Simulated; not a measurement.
# LaAg, a composed functional: a self-consistent calculation at fixed positions

Program: an electronic-structure code (development build), plane waves with its own PAW datasets. The cell is strained, with displaced atoms. It was generated, and needn't be a real material.

## Input

Lengths are in Å, energies in eV and positions fractional. Keys for the starting density, mixing and convergence are left out.

```yaml
crystal:
  lattice:
    - [3.772754, 0.005935, 0.003262]
    - [0.005935, 3.834311, -0.045804]
    - [0.003262, -0.045804, 3.67098]
  atoms:
    - { symbol: La, position: [0.456839, 0.48275, 0.554799] }
    - { symbol: Ag, position: [0.970789, 0.986129, 0.939483] }
kpoints:
  mp_grid: { grid: [5, 5, 5], shift: [0.5, 0.0, 0.0] }
magnetization:
  spin_polarized: false
scf:
  occupations: { method: fermi_dirac, width: 0.0752 }
  lower_state_search: "off"
hamiltonian:
  pseudopotentials: { kind: paw }
  xc: { exchange: pbe, correlation: lda }
basis:
  ecutwfc: 420
```

## Result

- Free energy: -13959.0525 eV per cell, -6979.5262 eV per atom (its zero depends on the PAW datasets)
- Energy extrapolated to zero smearing: -13959.0311 eV per cell
- Valence electrons: 30
- k-points at the start of the run: 63
- Spin: not polarised

Electrons near each atom are the smooth valence density's integral over a sphere (radii in Å: La 1.40, Ag 1.40). The spheres may overlap, only waves up to 11 Å⁻¹ are summed, and the values aren't ionic charges.

| Atom | Electrons |
|---|---|
| La 1 | 8.29 |
| Ag 2 | 18.21 |

Long-wave Fourier components of the smooth valence density, as its integral over the cell times exp(-iG·r), in electrons:

| h k l | d, Å | Re | Im |
|---|---|---|---|
| 0 1 0 | 3.833 | 9.00 | 0.67 |
| 1 0 0 | 3.773 | 9.00 | 1.17 |
| 0 0 1 | 3.670 | 8.31 | 7.18 |
| 1 1 0 | 2.693 | 14.2 | 4.32 |
| 1 -1 0 | 2.685 | 14.7 | 1.64 |
| 0 1 -1 | 2.684 | 14.0 | -1.93 |
| 1 0 1 | 2.633 | 12.7 | 5.84 |
| 1 0 -1 | 2.628 | 13.6 | -0.44 |
| 0 1 1 | 2.619 | 13.1 | 4.38 |
| 1 1 -1 | 2.188 | 7.69 | -2.38 |
| 1 -1 1 | 2.186 | 6.24 | 4.63 |
| 1 1 1 | 2.155 | 5.31 | 5.46 |
| 1 -1 -1 | 2.148 | 7.03 | -3.49 |
| 0 2 0 | 1.917 | 8.84 | 1.61 |

This state isn't known to be the ground state.
